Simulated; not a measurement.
# GeRbK2Se4, PBE: a self-consistent calculation at fixed positions

Program: an electronic-structure code (development build), plane waves with its own PAW datasets. The cell is a known structure type with other elements put in, then strained and with its atoms displaced. It was generated, and needn't be a real material.

## Input

Lengths are in Å, energies in eV and positions fractional. Keys for the starting density, mixing and convergence are left out.

```yaml
crystal:
  lattice:
    - [-4.080896, 4.121245, 3.546621]
    - [4.117629, -4.094619, 3.558354]
    - [4.095924, 4.109646, -3.51571]
  atoms:
    - { symbol: Ge, position: [0.496469, 0.505043, 0.993106] }
    - { symbol: Rb, position: [0.985189, 0.996964, 0.983857] }
    - { symbol: K, position: [0.49179, 0.993614, 0.49252] }
    - { symbol: K, position: [0.013575, 0.508534, 0.494246] }
    - { symbol: Se, position: [0.555875, 0.580584, 0.641163] }
    - { symbol: Se, position: [0.449449, 0.106533, 0.027079] }
    - { symbol: Se, position: [0.917071, 0.908911, 0.346409] }
    - { symbol: Se, position: [0.104454, 0.438216, 0.019893] }
kpoints:
  mp_grid: { grid: [4, 4, 3], shift: [0.5, 0.0, 0.0] }
magnetization:
  spin_polarized: false
scf:
  occupations: { method: fermi_dirac }
  lower_state_search: "off"
hamiltonian:
  pseudopotentials: { kind: paw }
  xc: pbe
basis:
  ecutwfc: 420
```

## Result

- Free energy: -32517.3113 eV per cell, -4064.6639 eV per atom (its zero depends on the PAW datasets)
- Energy extrapolated to zero smearing: -32517.2072 eV per cell
- Valence electrons: 105
- k-points at the start of the run: 24
- Spin: not polarised

Electrons near each atom are the smooth valence density's integral over a sphere (radii in Å: Ge 1.40, Rb 1.40, K 1.40, Se 1.40). The spheres may overlap, only waves up to 11 Å⁻¹ are summed, and the values aren't ionic charges.

| Atom | Electrons |
|---|---|
| Ge 1 | 12.60 |
| Rb 2 | 7.70 |
| K 3 | 7.83 |
| K 4 | 7.84 |
| Se 5 | 14.89 |
| Se 6 | 14.89 |
| Se 7 | 14.89 |
| Se 8 | 14.95 |

Long-wave Fourier components of the smooth valence density, as its integral over the cell times exp(-iG·r), in electrons:

| h k l | d, Å | Re | Im |
|---|---|---|---|
| 0 0 1 | 5.824 | 15.7 | -4.29 |
| 1 -1 0 | 5.803 | 18.0 | 3.23 |
| 0 1 0 | 5.401 | -7.69 | 1.58 |
| 1 0 0 | 5.398 | -8.51 | -1.76 |
| 0 1 -1 | 5.358 | -5.07 | -3.29 |
| 1 0 -1 | 5.346 | -6.11 | 0.61 |
| 1 -1 1 | 4.115 | -2.05 | 3.31 |
| 1 -1 -1 | 4.107 | 3.14 | -2.41 |
| 1 1 -1 | 3.552 | -20.9 | 0.76 |
| 1 0 1 | 3.286 | -5.86 | -31.2 |
| 0 1 1 | 3.284 | -7.16 | -34.6 |
| 1 -2 0 | 3.268 | -2.48 | -36.9 |
| 2 -1 0 | 3.266 | -1.82 | 30.9 |
| 1 -2 1 | 3.261 | -5.75 | -30.2 |

This state isn't known to be the ground state.
